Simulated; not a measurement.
# Ho2O3, PBE: a self-consistent calculation at fixed positions

Program: an electronic-structure code (development build), plane waves with its own PAW datasets. The cell is a known structure type with other elements put in, then strained and with its atoms displaced. It was generated, and needn't be a real material.

## Input

Lengths are in Å, energies in eV and positions fractional. Keys for the starting density, mixing and convergence are left out.

```yaml
crystal:
  lattice:
    - [3.69811, 0.017809, 0.007364]
    - [-1.833632, 3.190444, -0.021936]
    - [0.011525, -0.032989, 5.800381]
  atoms:
    - { symbol: Ho, position: [0.33199, 0.664703, 0.244429] }
    - { symbol: Ho, position: [0.662873, 0.330328, 0.753605] }
    - { symbol: O, position: [0.247987, 0.251943, 0.991751] }
    - { symbol: O, position: [0.758276, 0.991995, 0.992707] }
    - { symbol: O, position: [0.99627, 0.741674, 0.005297] }
kpoints:
  mp_grid: { grid: [6, 6, 3], shift: [0.5, 0.0, 0.0] }
magnetization:
  spin_polarized: false
scf:
  occupations: { method: fermi_dirac }
  lower_state_search: "off"
hamiltonian:
  pseudopotentials: { kind: paw }
  xc: pbe
basis:
  ecutwfc: 420
```

## Result

- Free energy: -24328.7360 eV per cell, -4865.7472 eV per atom (its zero depends on the PAW datasets)
- Energy extrapolated to zero smearing: -24328.2006 eV per cell
- Valence electrons: 60
- k-points at the start of the run: 54
- Spin: not polarised

Electrons near each atom are the smooth valence density's integral over a sphere (radii in Å: Ho 1.40, O 0.95). The spheres may overlap, only waves up to 11 Å⁻¹ are summed, and the values aren't ionic charges.

| Atom | Electrons |
|---|---|
| Ho 1 | 19.64 |
| Ho 2 | 19.68 |
| O 3 | 5.91 |
| O 4 | 5.90 |
| O 5 | 5.91 |

Long-wave Fourier components of the smooth valence density, as the integral over the cell of the density times exp(-iG·r), in electrons:

| h k l | d, Å | Re | Im |
|---|---|---|---|
| 0 0 1 | 5.800 | 17.6 | 0.36 |
| 1 0 0 | 3.215 | -9.73 | -0.16 |
| 0 1 0 | 3.199 | -10.0 | -0.01 |
| 1 -1 0 | 3.188 | -9.34 | 0.07 |
| 0 0 2 | 2.900 | -13.6 | 0.23 |
| 0 1 -1 | 2.815 | -19.7 | -0.22 |
| 1 0 -1 | 2.815 | 26.4 | 0.42 |
| 1 0 1 | 2.809 | -18.5 | -0.59 |
| 1 -1 1 | 2.805 | 26.2 | 0.46 |
| 0 1 1 | 2.788 | 26.2 | 0.87 |
| 1 -1 -1 | 2.783 | -18.2 | -0.05 |
| 0 1 -2 | 2.161 | 11.6 | -0.12 |
| 1 0 -2 | 2.156 | 14.7 | 0.31 |
| 1 -1 2 | 2.155 | 14.0 | 0.56 |

This state isn't known to be the ground state. Spin polarisation was switched off, and a magnetic state may lie much lower.
